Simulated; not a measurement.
# Sr2MnO4, r2SCAN: a self-consistent calculation at fixed positions

Program: an electronic-structure code (development build), plane waves with its own PAW datasets. The cell is a known structure type with other elements put in, at an estimated volume. It was generated, and needn't be a real material.

## Input

Lengths are in Å, energies in eV and positions fractional. Keys for the starting density, mixing and convergence are left out.

```yaml
crystal:
  lattice:
    - [0.0, 3.84398443, 0.0]
    - [3.84398443, 0.0, 0.0]
    - [1.92199222, 1.92199222, -6.33760087]
  atoms:
    - { symbol: Sr, position: [0.14684, 0.14684, 0.70632] }
    - { symbol: Sr, position: [0.85316, 0.85316, 0.29368] }
    - { symbol: Mn, position: [0.5, 0.5, 0.0] }
    - { symbol: O, position: [0.5, 0.0, 0.0] }
    - { symbol: O, position: [0.0, 0.5, 0.0] }
    - { symbol: O, position: [0.3381, 0.3381, 0.3238] }
    - { symbol: O, position: [0.6619, 0.6619, 0.6762] }
kpoints:
  mp_grid: { grid: [5, 5, 3], shift: [0.5, 0.5, 0.5] }
magnetization:
  spin_polarized: true
scf:
  occupations: { method: fermi_dirac }
hamiltonian:
  pseudopotentials: { kind: paw }
  xc: r2scan
basis:
  ecutwfc: 500
```

## Result

- Free energy: -13297.2938 eV per cell, -1899.6134 eV per atom (its zero depends on the PAW datasets)
- Energy extrapolated to zero smearing: -13297.2922 eV per cell
- Valence electrons: 59
- k-points at the start of the run: 24
- Spin: collinear
- Total spin moment of the cell: about 3.0 μB

Electrons near each atom are the smooth valence density's integral over a sphere (radii in Å: Sr 1.40, Mn 1.40, O 0.95). The spheres may overlap, only waves up to 11 Å⁻¹ are summed, and the values aren't ionic charges. The spin moments are the program's own, from other spheres that don't overlap.

| Atom | Electrons | Spin moment, μB |
|---|---|---|
| Sr 1 | 8.09 | 0.00 |
| Sr 2 | 8.09 | 0.00 |
| Mn 3 | 15.25 | 2.56 |
| O 4 | 5.75 | 0.06 |
| O 5 | 5.75 | 0.06 |
| O 6 | 5.64 | -0.02 |
| O 7 | 5.64 | -0.02 |

Long-wave Fourier components of the smooth valence density, as its integral over the cell times exp(-iG·r), in electrons:

| h k l | d, Å | Re | Im |
|---|---|---|---|
| 0 0 1 | 6.338 | 15.4 | 0.00 |
| 0 1 0 | 3.679 | -9.65 | 0.00 |
| 0 1 1 | 3.679 | -9.65 | 0.00 |
| 1 0 0 | 3.679 | -9.65 | 0.00 |
| 1 0 1 | 3.679 | -9.65 | 0.00 |
| 0 0 2 | 3.169 | 5.60 | 0.00 |
| 0 1 2 | 2.843 | -9.13 | 0.00 |
| 0 1 -1 | 2.843 | -9.13 | 0.00 |
| 1 0 2 | 2.843 | -9.13 | 0.00 |
| 1 0 -1 | 2.843 | -9.13 | 0.00 |
| 1 1 1 | 2.718 | 17.8 | 0.00 |
| 1 -1 0 | 2.718 | 17.8 | 0.00 |
| 1 1 0 | 2.498 | -4.41 | 0.00 |
| 1 1 2 | 2.498 | -4.41 | 0.00 |

This state isn't known to be the ground state.
